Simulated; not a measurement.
# O8Li2Fe2P2, a composed functional: a self-consistent calculation at fixed positions

Program: an electronic-structure code (development build), plane waves with its own PAW datasets. The cell is a slab in vacuum. It was generated, and needn't be a real material.

## Input

Lengths are in Å, energies in eV and positions fractional. Keys for the starting density, mixing and convergence are left out.

```yaml
crystal:
  lattice:
    - [7.974431, 0.0, 0.0]
    - [1.533927, 4.715036, 0.0]
    - [0.0, 0.0, 19.81726419]
  atoms:
    - { symbol: O, position: [0.64134, 0.616205, 0.47108474] }
    - { symbol: O, position: [0.144456, 0.21985, 0.46338561] }
    - { symbol: O, position: [0.974515, 0.564977, 0.5481246] }
    - { symbol: O, position: [0.444063, 0.012946, 0.57108106] }
    - { symbol: Li, position: [0.430847, 0.468597, 0.57080571] }
    - { symbol: Li, position: [0.979656, 0.140673, 0.54279407] }
    - { symbol: Fe, position: [0.712388, 0.787405, 0.56000667], spin: 4.0 }
    - { symbol: Fe, position: [0.368598, 0.926714, 0.46770356], spin: 4.0 }
    - { symbol: P, position: [0.677172, 0.289181, 0.45857794] }
    - { symbol: P, position: [0.081871, 0.555499, 0.48830623] }
    - { symbol: O, position: [0.779023, 0.118838, 0.50254921] }
    - { symbol: O, position: [0.263036, 0.611923, 0.5052346] }
    - { symbol: O, position: [0.996021, 0.724585, 0.42891894] }
    - { symbol: O, position: [0.496719, 0.201098, 0.43531949] }
kpoints:
  mp_grid: { grid: [3, 4, 1], shift: [0.0, 0.5, 0.0] }
magnetization:
  spin_polarized: true
scf:
  occupations: { method: fermi_dirac }
hamiltonian:
  pseudopotentials: { kind: paw }
  xc: { exchange: { pbe: 0.51, rpbe: 0.49 }, correlation: lda }
efield:
  axis: 3
  dipole_correction: true
basis:
  ecutwfc: 420
```

## Result

- Free energy: -15590.7239 eV per cell, -1113.6231 eV per atom (its zero depends on the PAW datasets)
- Energy extrapolated to zero smearing: -15590.6699 eV per cell
- Valence electrons: 96
- k-points at the start of the run: 6
- Spin: collinear
- Total spin moment of the cell: about 8.0 μB

Electrons near each atom are the smooth valence density's integral over a sphere (radii in Å: O 0.95, Li 1.40, Fe 1.40, P 1.39). The spheres may overlap, only waves up to 11 Å⁻¹ are summed, and the values aren't ionic charges. The spin moments are the program's own, from other spheres that don't overlap.

| Atom | Electrons | Spin moment, μB |
|---|---|---|
| O 1 | 5.84 | 0.04 |
| O 2 | 5.82 | 0.17 |
| O 3 | 6.03 | 0.03 |
| O 4 | 5.51 | 0.30 |
| Li 5 | 2.91 | 0.00 |
| Li 6 | 3.17 | 0.00 |
| Fe 7 | 15.23 | 3.06 |
| Fe 8 | 15.24 | 3.49 |
| P 9 | 8.76 | -0.03 |
| P 10 | 9.79 | 0.00 |
| O 11 | 6.21 | 0.01 |
| O 12 | 5.90 | 0.07 |
| O 13 | 5.89 | 0.04 |
| O 14 | 5.70 | 0.03 |

Long-wave Fourier components of the smooth valence density, as its integral over the cell times exp(-iG·r), in electrons:

| h k l | d, Å | Re | Im |
|---|---|---|---|
| 0 0 1 | 19.817 | -90.8 | 0.18 |
| 0 0 2 | 9.909 | 76.3 | 0.07 |
| 1 0 0 | 7.583 | -10.7 | 3.08 |
| 1 0 1 | 7.082 | 4.15 | -3.04 |
| 1 0 -1 | 7.082 | 15.6 | -1.82 |
| 0 0 3 | 6.606 | -55.7 | -1.02 |
| 1 0 2 | 6.022 | 3.11 | 1.15 |
| 1 0 -2 | 6.022 | -18.4 | 0.16 |
| 1 0 3 | 4.981 | -9.89 | 2.57 |
| 1 0 -3 | 4.981 | 18.9 | 1.03 |
| 0 0 4 | 4.954 | 33.0 | 2.70 |
| 0 1 0 | 4.715 | 9.02 | 15.2 |
| 1 1 0 | 4.711 | -22.2 | -2.09 |
| 0 1 1 | 4.587 | -12.9 | -14.5 |

This state isn't known to be the ground state.
